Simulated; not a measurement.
# DyCd2, r2SCAN +U: a self-consistent calculation at fixed positions

Program: an electronic-structure code (development build), plane waves with its own PAW datasets. The cell is a known structure type with other elements put in, at an estimated volume. It was generated, and needn't be a real material.

## Input

Lengths are in Å, energies in eV and positions fractional. Keys for the starting density, mixing and convergence are left out.

```yaml
crystal:
  lattice:
    - [2.41681663, 4.18604539, 0.0]
    - [-2.41681663, 4.18604539, 0.0]
    - [0.0, 0.0, 3.39980376]
  symmetry: { detect: false, time_reversal: true }
  atoms:
    - { symbol: Dy, position: [0.0, 0.0, 0.0] }
    - { symbol: Cd, position: [0.3333, 0.3334, 0.5] }
    - { symbol: Cd, position: [0.6666, 0.6667, 0.5] }
kpoints:
  mp_grid: { grid: [4, 4, 5], shift: [0.0, 0.0, 0.0] }
magnetization:
  spin_polarized: false
scf:
  occupations: { method: fermi_dirac }
hamiltonian:
  pseudopotentials: { kind: paw }
  xc: r2scan
  hubbard:
    projectors: all-electron-ortho-atomic
    sites: [{ species: Dy, l: f, u_eff: 2.3 }]
basis:
  ecutwfc: 500
```

## Result

- Free energy: -27149.9160 eV per cell, -9049.9720 eV per atom (its zero depends on the PAW datasets)
- Energy extrapolated to zero smearing: -27149.8426 eV per cell
- Valence electrons: 60
- k-points at the start of the run: 42
- Spin: not polarised

Electrons near each atom are the smooth valence density's integral over a sphere (radii in Å: Dy 1.40, Cd 1.40). The spheres may overlap, only waves up to 11 Å⁻¹ are summed, and the values aren't ionic charges.

| Atom | Electrons |
|---|---|
| Dy 1 | 17.88 |
| Cd 2 | 18.93 |
| Cd 3 | 18.93 |

Eigenvalues of the Hubbard occupation matrices (for one spin):

- Dy 1 4f: 0.01 0.01 0.82 0.99 1.00 1.00 1.00

Long-wave Fourier components of the smooth valence density, as its integral over the cell times exp(-iG·r), in electrons:

| h k l | d, Å | Re | Im |
|---|---|---|---|
| 0 1 0 | 4.186 | -0.79 | 0.01 |
| 1 0 0 | 4.186 | -0.79 | -0.01 |
| 1 1 0 | 4.186 | -0.79 | 0.00 |
| 0 0 1 | 3.400 | -15.5 | 0.00 |
| 0 1 1 | 2.639 | 23.7 | 0.00 |
| 0 1 -1 | 2.639 | 23.7 | 0.00 |
| 1 0 1 | 2.639 | 23.7 | 0.00 |
| 1 0 -1 | 2.639 | 23.7 | 0.00 |
| 1 1 1 | 2.639 | 23.7 | 0.00 |
| 1 1 -1 | 2.639 | 23.7 | 0.00 |
| 1 -1 0 | 2.417 | 33.2 | 0.01 |
| 1 2 0 | 2.417 | 33.1 | -0.01 |
| 2 1 0 | 2.417 | 33.1 | 0.01 |
| 0 2 0 | 2.093 | -0.42 | 0.01 |

This state isn't known to be the ground state.
